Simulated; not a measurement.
# Si4Co2Dy4, a composed functional: a self-consistent calculation at fixed positions

Program: an electronic-structure code (development build), plane waves with its own PAW datasets. The cell matches entry 1532882 of the Crystallography Open Database, at 0.965 times its volume per atom.

## Input

Lengths are in Å, energies in eV and positions fractional. Keys for the starting density, mixing and convergence are left out.

```yaml
crystal:
  lattice:
    - [5.13667565, 2.04281069, 0.0]
    - [5.13667565, -2.04281069, 0.0]
    - [4.7540069, 0.0, -8.62609675]
  atoms:
    - { symbol: Si, position: [0.3529, 0.3529, 0.5649] }
    - { symbol: Si, position: [0.6471, 0.6471, 0.4351] }
    - { symbol: Co, position: [0.2729, 0.2729, 0.3736] }
    - { symbol: Co, position: [0.7271, 0.7271, 0.6264] }
    - { symbol: Si, position: [0.4945, 0.4945, 0.8766] }
    - { symbol: Si, position: [0.5055, 0.5055, 0.1234] }
    - { symbol: Dy, position: [0.18806, 0.18806, 0.89338] }
    - { symbol: Dy, position: [0.81194, 0.81194, 0.10662] }
    - { symbol: Dy, position: [0.0003, 0.0003, 0.67273] }
    - { symbol: Dy, position: [0.9997, 0.9997, 0.32727] }
kpoints:
  mp_grid: { grid: [5, 5, 2], shift: [0.0, 0.0, 0.5] }
magnetization:
  spin_polarized: false
scf:
  occupations: { method: fermi_dirac }
  lower_state_search: "off"
hamiltonian:
  pseudopotentials: { kind: paw }
  xc: { exchange: { b88: 0.15, pbe: 0.85 }, correlation: pbesol }
basis:
  ecutwfc: 420
```

## Result

- Free energy: -55301.9730 eV per cell, -5530.1973 eV per atom (its zero depends on the PAW datasets)
- Energy extrapolated to zero smearing: -55300.5026 eV per cell
- Valence electrons: 130
- k-points at the start of the run: 15
- Spin: not polarised

Electrons near each atom are the smooth valence density's integral over a sphere (radii in Å: Si 1.40, Co 1.39, Dy 1.40). The spheres may overlap, only waves up to 11 Å⁻¹ are summed, and the values aren't ionic charges.

| Atom | Electrons |
|---|---|
| Si 1 | 3.63 |
| Si 2 | 3.63 |
| Co 3 | 16.94 |
| Co 4 | 16.94 |
| Si 5 | 3.55 |
| Si 6 | 3.55 |
| Dy 7 | 18.03 |
| Dy 8 | 18.03 |
| Dy 9 | 18.04 |
| Dy 10 | 18.04 |

Long-wave Fourier components of the smooth valence density, as its integral over the cell times exp(-iG·r), in electrons:

| h k l | d, Å | Re | Im |
|---|---|---|---|
| 0 0 1 | 8.626 | -12.5 | 0.00 |
| 1 1 1 | 5.132 | 10.1 | 0.00 |
| 1 1 0 | 4.499 | -15.6 | 0.00 |
| 1 1 2 | 4.327 | -7.14 | 0.00 |
| 0 0 2 | 4.313 | -7.92 | 0.00 |
| 0 1 0 | 3.720 | 30.3 | 0.00 |
| 1 0 0 | 3.720 | 30.3 | 0.00 |
| 0 1 1 | 3.695 | -4.42 | 0.00 |
| 1 0 1 | 3.695 | -4.42 | 0.00 |
| 1 1 -1 | 3.376 | -23.3 | 0.00 |
| 1 1 3 | 3.232 | 34.0 | 0.00 |
| 0 1 -1 | 3.192 | -0.07 | 0.00 |
| 1 0 -1 | 3.192 | -0.07 | 0.00 |
| 0 1 2 | 3.144 | 34.4 | 0.00 |

This state isn't known to be the ground state.
